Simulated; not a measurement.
# CaSb, r2SCAN: a self-consistent calculation at fixed positions

Program: an electronic-structure code (development build), plane waves with its own PAW datasets. The cell is a known structure type with other elements put in, at an estimated volume, with no exact symmetry. It was generated, and needn't be a real material.

## Input

Lengths are in Å, energies in eV and positions fractional. Keys for the starting density, mixing and convergence are left out.

```yaml
crystal:
  lattice:
    - [3.51067674, 0.00063415, 0.00118429]
    - [0.00063415, 3.51004658, 0.00232156]
    - [0.00118429, 0.00232156, 3.50774402]
  atoms:
    - { symbol: Ca, position: [0.066605, 0.006795, 0.003746] }
    - { symbol: Sb, position: [0.510173, 0.534842, 0.479717] }
kpoints:
  mp_grid: { grid: [5, 5, 5], shift: [0.0, 0.0, 0.5] }
magnetization:
  spin_polarized: false
scf:
  occupations: { method: fermi_dirac }
  lower_state_search: "off"
hamiltonian:
  pseudopotentials: { kind: paw }
  xc: r2scan
basis:
  ecutwfc: 500
```

## Result

- Free energy: -8321.6180 eV per cell, -4160.8090 eV per atom (its zero depends on the PAW datasets)
- Energy extrapolated to zero smearing: -8321.6014 eV per cell
- Valence electrons: 25
- k-points at the start of the run: 63
- Spin: not polarised

Electrons near each atom are the smooth valence density's integral over a sphere (radii in Å: Ca 1.40, Sb 1.40). The spheres may overlap, only waves up to 11 Å⁻¹ are summed, and the values aren't ionic charges.

| Atom | Electrons |
|---|---|
| Ca 1 | 8.72 |
| Sb 2 | 13.40 |

Long-wave Fourier components of the smooth valence density, as its integral over the cell times exp(-iG·r), in electrons:

| h k l | d, Å | Re | Im |
|---|---|---|---|
| 1 0 0 | 3.511 | -4.29 | -1.97 |
| 0 1 0 | 3.510 | -3.52 | 1.94 |
| 0 0 1 | 3.508 | -3.68 | -1.45 |
| 0 1 1 | 2.483 | 12.1 | -0.99 |
| 1 1 0 | 2.483 | 11.4 | -4.17 |
| 1 0 1 | 2.482 | 11.7 | -1.53 |
| 1 -1 0 | 2.482 | 11.7 | -0.57 |
| 1 0 -1 | 2.481 | 11.6 | -3.22 |
| 0 1 -1 | 2.479 | 11.7 | -2.62 |
| 1 1 1 | 2.028 | -2.49 | -0.82 |
| 1 -1 -1 | 2.026 | -2.36 | -1.44 |
| 1 -1 1 | 2.026 | -2.18 | -3.06 |
| 1 1 -1 | 2.025 | -2.00 | 0.76 |
| 2 0 0 | 1.755 | 6.79 | -2.73 |

This state isn't known to be the ground state.
